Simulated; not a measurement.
# Cl2O2Ti2, PBEsol: a self-consistent calculation at fixed positions

Program: an electronic-structure code (development build), plane waves with its own PAW datasets. The cell is a known structure type with other elements put in, at an estimated volume. It was generated, and needn't be a real material.

## Input

Lengths are in Å, energies in eV and positions fractional. Keys for the starting density, mixing and convergence are left out.

```yaml
crystal:
  lattice:
    - [3.930932, 0.0, 0.0]
    - [0.0, 3.252978, 0.0]
    - [0.0, 0.0, 7.790973]
  atoms:
    - { symbol: Cl, position: [0.0, 0.0, 0.33] }
    - { symbol: Cl, position: [0.5, 0.5, 0.67] }
    - { symbol: O, position: [0.0, 0.0, 0.95] }
    - { symbol: O, position: [0.5, 0.5, 0.05] }
    - { symbol: Ti, position: [0.0, 0.5, 0.1] }
    - { symbol: Ti, position: [0.5, 0.0, 0.9] }
kpoints:
  mp_grid: { grid: [5, 6, 3], shift: [0.0, 0.0, 0.5] }
magnetization:
  spin_polarized: false
scf:
  occupations: { method: fermi_dirac, width: 0.0454 }
  lower_state_search: "off"
hamiltonian:
  pseudopotentials: { kind: paw }
  xc: pbesol
basis:
  ecutwfc: 420
```

## Result

- Free energy: -8199.9652 eV per cell, -1366.6609 eV per atom (its zero depends on the PAW datasets)
- Energy extrapolated to zero smearing: -8199.9446 eV per cell
- Valence electrons: 50
- k-points at the start of the run: 24
- Spin: not polarised

Electrons near each atom are the smooth valence density's integral over a sphere (radii in Å: Cl 1.28, O 0.95, Ti 1.40). The spheres may overlap, only waves up to 11 Å⁻¹ are summed, and the values aren't ionic charges.

| Atom | Electrons |
|---|---|
| Cl 1 | 6.24 |
| Cl 2 | 6.24 |
| O 3 | 5.79 |
| O 4 | 5.79 |
| Ti 5 | 11.57 |
| Ti 6 | 11.57 |

Long-wave Fourier components of the smooth valence density, as its integral over the cell times exp(-iG·r), in electrons:

| h k l | d, Å | Re | Im |
|---|---|---|---|
| 0 0 1 | 7.791 | 22.4 | 0.00 |
| 0 0 2 | 3.896 | 8.47 | 0.00 |
| 1 0 1 | 3.510 | 0.00 | -13.9 |
| 1 0 -1 | 3.510 | 0.00 | 13.9 |
| 0 1 1 | 3.002 | 0.00 | 5.07 |
| 0 1 -1 | 3.002 | 0.00 | -5.07 |
| 1 0 2 | 2.767 | 0.00 | -2.86 |
| 1 0 -2 | 2.767 | 0.00 | 2.86 |
| 0 0 3 | 2.597 | 6.34 | 0.00 |
| 1 1 0 | 2.506 | 0.53 | 0.00 |
| 1 -1 0 | 2.506 | 0.53 | 0.00 |
| 0 1 2 | 2.497 | 0.00 | 20.6 |
| 0 1 -2 | 2.497 | 0.00 | -20.6 |
| 1 1 1 | 2.386 | -4.64 | 0.00 |

This state isn't known to be the ground state.
